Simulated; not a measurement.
# ScMn4Al8, PBE: a self-consistent calculation at fixed positions

Program: an electronic-structure code (development build), plane waves with its own PAW datasets. The cell is disordered. It was generated, and needn't be a real material.

## Input

Lengths are in Å, energies in eV and positions fractional. Keys for the starting density, mixing and convergence are left out.

```yaml
crystal:
  lattice:
    - [5.611747, -0.298422, -0.552998]
    - [-0.944132, 5.916889, -0.107974]
    - [0.228274, 0.960005, 6.463988]
  atoms:
    - { symbol: Sc, position: [0.922289, 0.308949, 0.226776] }
    - { symbol: Mn, position: [0.466966, 0.256323, 0.41601] }
    - { symbol: Mn, position: [0.190779, 0.967797, 0.167292] }
    - { symbol: Mn, position: [0.267376, 0.620469, 0.442044] }
    - { symbol: Mn, position: [0.307378, 0.338651, 0.781124] }
    - { symbol: Al, position: [0.591626, 0.09252, 0.945176] }
    - { symbol: Al, position: [0.235668, 0.857514, 0.774453] }
    - { symbol: Al, position: [0.74937, 0.510389, 0.866828] }
    - { symbol: Al, position: [0.873037, 0.220912, 0.666567] }
    - { symbol: Al, position: [0.72046, 0.852466, 0.230759] }
    - { symbol: Al, position: [0.821478, 0.586007, 0.502383] }
    - { symbol: Al, position: [0.345693, 0.596777, 0.067954] }
    - { symbol: Al, position: [0.616999, 0.864987, 0.614953] }
kpoints:
  mp_grid: { grid: [3, 3, 3], shift: [0.5, 0.0, 0.0] }
magnetization:
  spin_polarized: false
scf:
  occupations: { method: fermi_dirac }
  lower_state_search: "off"
hamiltonian:
  pseudopotentials: { kind: paw }
  xc: pbe
basis:
  ecutwfc: 420
```

## Result

- Free energy: -22023.4157 eV per cell, -1694.1089 eV per atom (its zero depends on the PAW datasets)
- Energy extrapolated to zero smearing: -22023.1134 eV per cell
- Valence electrons: 95
- k-points at the start of the run: 14
- Spin: not polarised

Electrons near each atom are the smooth valence density's integral over a sphere (radii in Å: Sc 1.40, Mn 1.40, Al 1.40). The spheres may overlap, only waves up to 11 Å⁻¹ are summed, and the values aren't ionic charges.

| Atom | Electrons |
|---|---|
| Sc 1 | 9.69 |
| Mn 2 | 14.27 |
| Mn 3 | 14.25 |
| Mn 4 | 14.54 |
| Mn 5 | 14.48 |
| Al 6 | 2.57 |
| Al 7 | 2.18 |
| Al 8 | 2.35 |
| Al 9 | 2.47 |
| Al 10 | 2.36 |
| Al 11 | 2.61 |
| Al 12 | 2.28 |
| Al 13 | 2.50 |

Long-wave Fourier components of the smooth valence density, as its integral over the cell times exp(-iG·r), in electrons:

| h k l | d, Å | Re | Im |
|---|---|---|---|
| 0 0 1 | 6.483 | -12.7 | -15.0 |
| 0 1 0 | 5.827 | -7.17 | -17.7 |
| 1 0 0 | 5.519 | -8.43 | -30.9 |
| 0 1 1 | 4.592 | 16.2 | -9.80 |
| 1 -1 0 | 4.480 | 1.48 | -5.35 |
| 1 0 -1 | 4.301 | 13.1 | 12.7 |
| 0 1 -1 | 4.115 | 9.98 | 10.2 |
| 1 0 1 | 4.110 | 10.8 | -3.75 |
| 1 -1 -1 | 3.916 | 14.4 | -17.6 |
| 1 1 0 | 3.658 | 6.45 | 10.1 |
| 1 -1 1 | 3.492 | -2.84 | 10.4 |
| 0 0 2 | 3.242 | -8.46 | 8.98 |
| 1 1 1 | 3.239 | -16.8 | -32.3 |
| 1 1 -1 | 3.135 | 10.2 | -4.87 |

This state isn't known to be the ground state.
